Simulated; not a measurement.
# Si4Fe, a composed functional: a self-consistent calculation at fixed positions

Program: an electronic-structure code (development build), plane waves with its own PAW datasets. The cell is a known structure type with other elements put in, then strained and with its atoms displaced. It was generated, and needn't be a real material.

## Input

Lengths are in Å, energies in eV and positions fractional. Keys for the starting density, mixing and convergence are left out.

```yaml
crystal:
  lattice:
    - [-0.003766, 3.993288, 0.002046]
    - [3.997098, -0.003766, 0.005046]
    - [1.990685, 1.992336, -4.723148]
  atoms:
    - { symbol: Si, position: [0.726548, 0.265906, 0.516367] }
    - { symbol: Si, position: [0.256206, 0.724262, 0.520125] }
    - { symbol: Si, position: [0.420678, 0.37753, 0.232184] }
    - { symbol: Si, position: [0.576134, 0.599653, 0.78081] }
    - { symbol: Fe, position: [0.98227, 0.032301, 0.003227] }
kpoints:
  mp_grid: { grid: [5, 5, 4], shift: [0.5, 0.5, 0.5] }
magnetization:
  spin_polarized: false
scf:
  occupations: { method: fermi_dirac }
  lower_state_search: "off"
hamiltonian:
  pseudopotentials: { kind: paw }
  xc:
    exchange: { pbe: { weight: 1.0, kappa: 1.145, mu: 0.1745 } }
    correlation: lyp
basis:
  ecutwfc: 420
```

## Result

- Free energy: -6982.1120 eV per cell, -1396.4224 eV per atom (its zero depends on the PAW datasets)
- Energy extrapolated to zero smearing: -6981.9763 eV per cell
- Valence electrons: 32
- k-points at the start of the run: 50
- Spin: not polarised

Electrons near each atom are the smooth valence density's integral over a sphere (radii in Å: Si 1.40, Fe 1.40). The spheres may overlap, only waves up to 11 Å⁻¹ are summed, and the values aren't ionic charges.

| Atom | Electrons |
|---|---|
| Si 1 | 3.69 |
| Si 2 | 3.68 |
| Si 3 | 3.87 |
| Si 4 | 4.02 |
| Fe 5 | 15.20 |

Long-wave Fourier components of the smooth valence density, as its integral over the cell times exp(-iG·r), in electrons:

| h k l | d, Å | Re | Im |
|---|---|---|---|
| 0 0 1 | 4.727 | 9.75 | 0.26 |
| 0 1 0 | 3.685 | 9.27 | -2.79 |
| 1 0 0 | 3.680 | 9.15 | 1.37 |
| 0 1 1 | 3.678 | 10.2 | -2.96 |
| 1 0 1 | 3.677 | 10.9 | 1.20 |
| 1 -1 0 | 2.828 | 10.6 | 3.29 |
| 1 1 1 | 2.822 | 11.0 | -1.10 |
| 0 1 -1 | 2.478 | 10.7 | -1.77 |
| 1 0 -1 | 2.475 | 10.5 | 1.37 |
| 1 0 2 | 2.473 | 10.7 | 0.71 |
| 0 1 2 | 2.472 | 10.3 | -2.41 |
| 1 -1 1 | 2.428 | 10.3 | 2.87 |
| 1 1 0 | 2.426 | 11.2 | -0.83 |
| 1 -1 -1 | 2.425 | 10.6 | 3.40 |

This state isn't known to be the ground state.
